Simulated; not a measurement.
# Ga2CdS4, RPBE with spin-orbit coupling: a self-consistent calculation at fixed positions

Program: an electronic-structure code (development build), plane waves with its own PAW datasets. The cell is strained, with displaced atoms. It was generated, and needn't be a real material.

## Input

Lengths are in Å, energies in eV and positions fractional. Keys for the starting density, mixing and convergence are left out.

```yaml
crystal:
  lattice:
    - [0.062278, 5.391347, 0.023951]
    - [5.459153, 0.062278, 0.006709]
    - [2.754655, 2.705176, -4.948186]
  atoms:
    - { symbol: Ga, position: [0.502386, 0.498471, 0.007067] }
    - { symbol: Ga, position: [0.74085, 0.257363, 0.503669] }
    - { symbol: Cd, position: [0.997625, 0.002127, 0.988298] }
    - { symbol: S, position: [0.41893, 0.429865, 0.713279] }
    - { symbol: S, position: [0.569775, 0.117342, 0.289016] }
    - { symbol: S, position: [0.877684, 0.876186, 0.727408] }
    - { symbol: S, position: [0.132794, 0.611217, 0.2777] }
kpoints:
  mp_grid: { grid: [4, 4, 4], shift: [0.0, 0.5, 0.5] }
magnetization:
  noncollinear: true
  spin_orbit: true
scf:
  occupations: { method: gaussian, width: 0.0355 }
hamiltonian:
  pseudopotentials: { kind: paw_fr }
  xc: rpbe
basis:
  ecutwfc: 420
```

## Result

- Free energy: -19469.0436 eV per cell, -2781.2919 eV per atom (its zero depends on the PAW datasets)
- Energy extrapolated to zero smearing: -19469.0436 eV per cell
- Valence electrons: 70
- k-points at the start of the run: 32
- Spin: spinor wavefunctions, with every site's spin moment under 0.01 μB

Electrons near each atom are the smooth valence density's integral over a sphere (radii in Å: Ga 1.40, Cd 1.40, S 1.32). The spheres may overlap, only waves up to 11 Å⁻¹ are summed, and the values aren't ionic charges.

| Atom | Electrons |
|---|---|
| Ga 1 | 12.45 |
| Ga 2 | 12.47 |
| Cd 3 | 18.88 |
| S 4 | 5.49 |
| S 5 | 5.45 |
| S 6 | 5.50 |
| S 7 | 5.44 |

Long-wave Fourier components of the smooth valence density, as the integral over the cell of the density times exp(-iG·r), in electrons:

| h k l | d, Å | Re | Im |
|---|---|---|---|
| 0 0 1 | 4.963 | 13.3 | 1.05 |
| 0 1 0 | 4.787 | 4.38 | -10.1 |
| 0 1 1 | 4.778 | 5.54 | 11.8 |
| 1 0 0 | 4.754 | 3.51 | 10.8 |
| 1 0 1 | 4.720 | 4.68 | -8.19 |
| 1 1 1 | 3.880 | 15.6 | 1.81 |
| 1 -1 0 | 3.792 | 15.5 | -1.23 |
| 1 1 0 | 3.069 | 32.5 | 10.5 |
| 1 1 2 | 3.045 | 30.8 | -9.89 |
| 1 -1 -1 | 3.020 | 32.2 | -9.63 |
| 1 -1 1 | 3.007 | 31.0 | 11.9 |
| 0 1 -1 | 2.832 | 5.24 | 7.49 |
| 1 0 -1 | 2.831 | 6.62 | -9.71 |
| 0 1 2 | 2.827 | 4.02 | -6.17 |

This state isn't known to be the ground state.
